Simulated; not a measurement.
# HoGeNi3, BLYP: a self-consistent calculation at fixed positions

Program: an electronic-structure code (development build), plane waves with its own PAW datasets. The cell is a known structure type with other elements put in, at an estimated volume. It was generated, and needn't be a real material.

## Input

Lengths are in Å, energies in eV and positions fractional. Keys for the starting density, mixing and convergence are left out.

```yaml
crystal:
  lattice:
    - [4.082226, 0.0, 0.0]
    - [0.0, 4.082226, 0.0]
    - [0.0, 0.0, 4.082226]
  atoms:
    - { symbol: Ho, position: [0.0, 0.0, 0.0] }
    - { symbol: Ge, position: [0.5, 0.5, 0.5] }
    - { symbol: Ni, position: [0.0, 0.5, 0.5] }
    - { symbol: Ni, position: [0.5, 0.0, 0.5] }
    - { symbol: Ni, position: [0.5, 0.5, 0.0] }
kpoints:
  mp_grid: { grid: [5, 5, 5], shift: [0.0, 0.0, 0.0] }
magnetization:
  spin_polarized: false
scf:
  occupations: { method: tetrahedron }
  lower_state_search: "off"
hamiltonian:
  pseudopotentials: { kind: paw }
  xc: blyp
basis:
  ecutwfc: 420
```

## Result

- Free energy: -33186.7207 eV per cell, -6637.3441 eV per atom (its zero depends on the PAW datasets)
- Valence electrons: 89
- k-points at the start of the run: 10
- Spin: not polarised

Electrons near each atom are the smooth valence density's integral over a sphere (radii in Å: Ho 1.40, Ge 1.40, Ni 1.38). The spheres may overlap, only waves up to 11 Å⁻¹ are summed, and the values aren't ionic charges.

| Atom | Electrons |
|---|---|
| Ho 1 | 19.04 |
| Ge 2 | 15.10 |
| Ni 3 | 18.30 |
| Ni 4 | 18.30 |
| Ni 5 | 18.30 |

Long-wave Fourier components of the smooth valence density, as its integral over the cell times exp(-iG·r), in electrons:

| h k l | d, Å | Re | Im |
|---|---|---|---|
| 0 0 1 | 4.082 | -10.5 | 0.00 |
| 0 1 0 | 4.082 | -10.5 | 0.00 |
| 1 0 0 | 4.082 | -10.5 | 0.00 |
| 0 1 1 | 2.887 | 9.31 | 0.00 |
| 0 1 -1 | 2.887 | 9.31 | 0.00 |
| 1 0 1 | 2.887 | 9.31 | 0.00 |
| 1 0 -1 | 2.887 | 9.31 | 0.00 |
| 1 1 0 | 2.887 | 9.31 | 0.00 |
| 1 -1 0 | 2.887 | 9.31 | 0.00 |
| 1 1 1 | 2.357 | 38.6 | 0.00 |
| 1 1 -1 | 2.357 | 38.6 | 0.00 |
| 1 -1 1 | 2.357 | 38.6 | 0.00 |
| 1 -1 -1 | 2.357 | 38.6 | 0.00 |
| 0 0 2 | 2.041 | 49.1 | 0.00 |

A later search on this cell and these settings reached a state 11 meV per atom lower, so the state above isn't the ground state.
